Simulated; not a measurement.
# Cl4Os, PBE: a self-consistent calculation at fixed positions

Program: an electronic-structure code (development build), plane waves with its own PAW datasets. The cell is disordered. It was generated, and needn't be a real material.

## Input

Lengths are in Å, energies in eV and positions fractional. Keys for the starting density, mixing and convergence are left out.

```yaml
crystal:
  lattice:
    - [5.008881, 0.153424, 0.8923]
    - [0.88805, 5.275517, -0.722707]
    - [-0.521752, -0.800351, 4.951541]
  atoms:
    - { symbol: Cl, position: [0.756731, 0.964836, 0.361118] }
    - { symbol: Cl, position: [0.181752, 0.8171, 0.644019] }
    - { symbol: Os, position: [0.059682, 0.400506, 0.064859] }
    - { symbol: Cl, position: [0.616831, 0.062712, 0.903021] }
    - { symbol: Cl, position: [0.689136, 0.512683, 0.627047] }
kpoints:
  mp_grid: { grid: [4, 4, 4], shift: [0.0, 0.0, 0.0] }
magnetization:
  spin_polarized: false
scf:
  occupations: { method: fermi_dirac }
  lower_state_search: "off"
hamiltonian:
  pseudopotentials: { kind: paw }
  xc: pbe
basis:
  ecutwfc: 420
```

## Result

- Free energy: -15694.4901 eV per cell, -3138.8980 eV per atom (its zero depends on the PAW datasets)
- Energy extrapolated to zero smearing: -15694.2837 eV per cell
- Valence electrons: 44
- k-points at the start of the run: 36
- Spin: not polarised

Electrons near each atom are the smooth valence density's integral over a sphere (radii in Å: Cl 1.28, Os 1.40). The spheres may overlap, only waves up to 11 Å⁻¹ are summed, and the values aren't ionic charges.

| Atom | Electrons |
|---|---|
| Cl 1 | 5.98 |
| Cl 2 | 6.00 |
| Os 3 | 13.93 |
| Cl 4 | 5.98 |
| Cl 5 | 6.00 |

Long-wave Fourier components of the smooth valence density, as its integral over the cell times exp(-iG·r), in electrons:

| h k l | d, Å | Re | Im |
|---|---|---|---|
| 0 1 0 | 5.042 | -3.17 | -2.86 |
| 1 0 0 | 4.979 | 8.20 | 4.47 |
| 0 0 1 | 4.768 | 5.28 | 2.01 |
| 0 1 -1 | 4.199 | -1.26 | -12.1 |
| 1 1 0 | 3.955 | -7.52 | 1.48 |
| 1 0 1 | 3.679 | 6.70 | -9.93 |
| 1 1 -1 | 3.301 | -15.4 | -6.42 |
| 1 0 -1 | 3.248 | 5.59 | 1.14 |
| 1 -1 0 | 3.238 | -8.62 | 6.61 |
| 1 -1 1 | 3.126 | 1.97 | 8.48 |
| 0 1 1 | 3.016 | -8.18 | -7.87 |
| 1 1 1 | 2.839 | -8.88 | 6.64 |
| 0 2 -1 | 2.598 | -2.23 | 4.71 |
| 0 2 0 | 2.521 | 7.18 | 7.85 |

This state isn't known to be the ground state.
